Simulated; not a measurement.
# Tb2Cu2Sb4, PBE: a self-consistent calculation at fixed positions

Program: an electronic-structure code (development build), plane waves with its own PAW datasets. The cell matches entry 1526718 of the Crystallography Open Database, at 1.038 times its volume per atom.

## Input

Lengths are in Å, energies in eV and positions fractional. Keys for the starting density, mixing and convergence are left out.

```yaml
crystal:
  lattice:
    - [4.30518478, 0.0, 0.0]
    - [0.0, 4.30518478, 0.0]
    - [0.0, 0.0, 10.00149346]
  atoms:
    - { symbol: Tb, position: [0.25, 0.25, 0.7448], spin: 6.0 }
    - { symbol: Tb, position: [0.75, 0.75, 0.2552], spin: 6.0 }
    - { symbol: Cu, position: [0.75, 0.25, 0.0], spin: 1.0 }
    - { symbol: Cu, position: [0.25, 0.75, 0.0], spin: 1.0 }
    - { symbol: Sb, position: [0.75, 0.25, 0.5] }
    - { symbol: Sb, position: [0.25, 0.75, 0.5] }
    - { symbol: Sb, position: [0.25, 0.25, 0.1645] }
    - { symbol: Sb, position: [0.75, 0.75, 0.8355] }
kpoints:
  mp_grid: { grid: [4, 4, 2], shift: [0.0, 0.0, 0.5] }
magnetization:
  spin_polarized: true
scf:
  occupations: { method: fermi_dirac }
hamiltonian:
  pseudopotentials: { kind: paw }
  xc: pbe
basis:
  ecutwfc: 420
```

## Result

- Free energy: -59080.9696 eV per cell, -7385.1212 eV per atom (its zero depends on the PAW datasets)
- Energy extrapolated to zero smearing: -59080.7708 eV per cell
- Valence electrons: 136
- k-points at the start of the run: 16 (the crystal's symmetry wasn't imposed)
- Spin: collinear
- Total spin moment of the cell: about 11.6 μB

Electrons near each atom are the smooth valence density's integral over a sphere (radii in Å: Tb 1.40, Cu 1.40, Sb 1.40). The spheres may overlap, only waves up to 11 Å⁻¹ are summed, and the values aren't ionic charges. The spin moments are the program's own, from other spheres that don't overlap.

| Atom | Electrons | Spin moment, μB |
|---|---|---|
| Tb 1 | 16.78 | 5.80 |
| Tb 2 | 16.78 | 5.80 |
| Cu 3 | 18.50 | -0.01 |
| Cu 4 | 18.50 | -0.01 |
| Sb 5 | 13.16 | -0.02 |
| Sb 6 | 13.16 | -0.02 |
| Sb 7 | 13.22 | -0.02 |
| Sb 8 | 13.22 | -0.02 |

Long-wave Fourier components of the smooth valence density, as its integral over the cell times exp(-iG·r), in electrons:

| h k l | d, Å | Re | Im |
|---|---|---|---|
| 0 0 1 | 10.002 | 22.0 | 0.00 |
| 0 0 2 | 5.001 | 16.1 | 0.00 |
| 0 1 1 | 3.954 | 8.96 | 0.00 |
| 0 1 -1 | 3.954 | -8.96 | 0.00 |
| 1 0 1 | 3.954 | 8.96 | 0.00 |
| 1 0 -1 | 3.954 | -8.96 | 0.00 |
| 0 0 3 | 3.334 | -5.54 | 0.00 |
| 0 1 2 | 3.263 | -18.3 | 0.00 |
| 0 1 -2 | 3.263 | 18.3 | 0.00 |
| 1 0 2 | 3.263 | -18.3 | 0.00 |
| 1 0 -2 | 3.263 | 18.3 | 0.00 |
| 1 1 0 | 3.044 | 6.10 | 0.00 |
| 1 -1 0 | 3.044 | -6.10 | 0.00 |
| 1 1 1 | 2.912 | 3.29 | 0.00 |

This state isn't known to be the ground state. An open f shell has many self-consistent states, and a run often ends in a higher one.
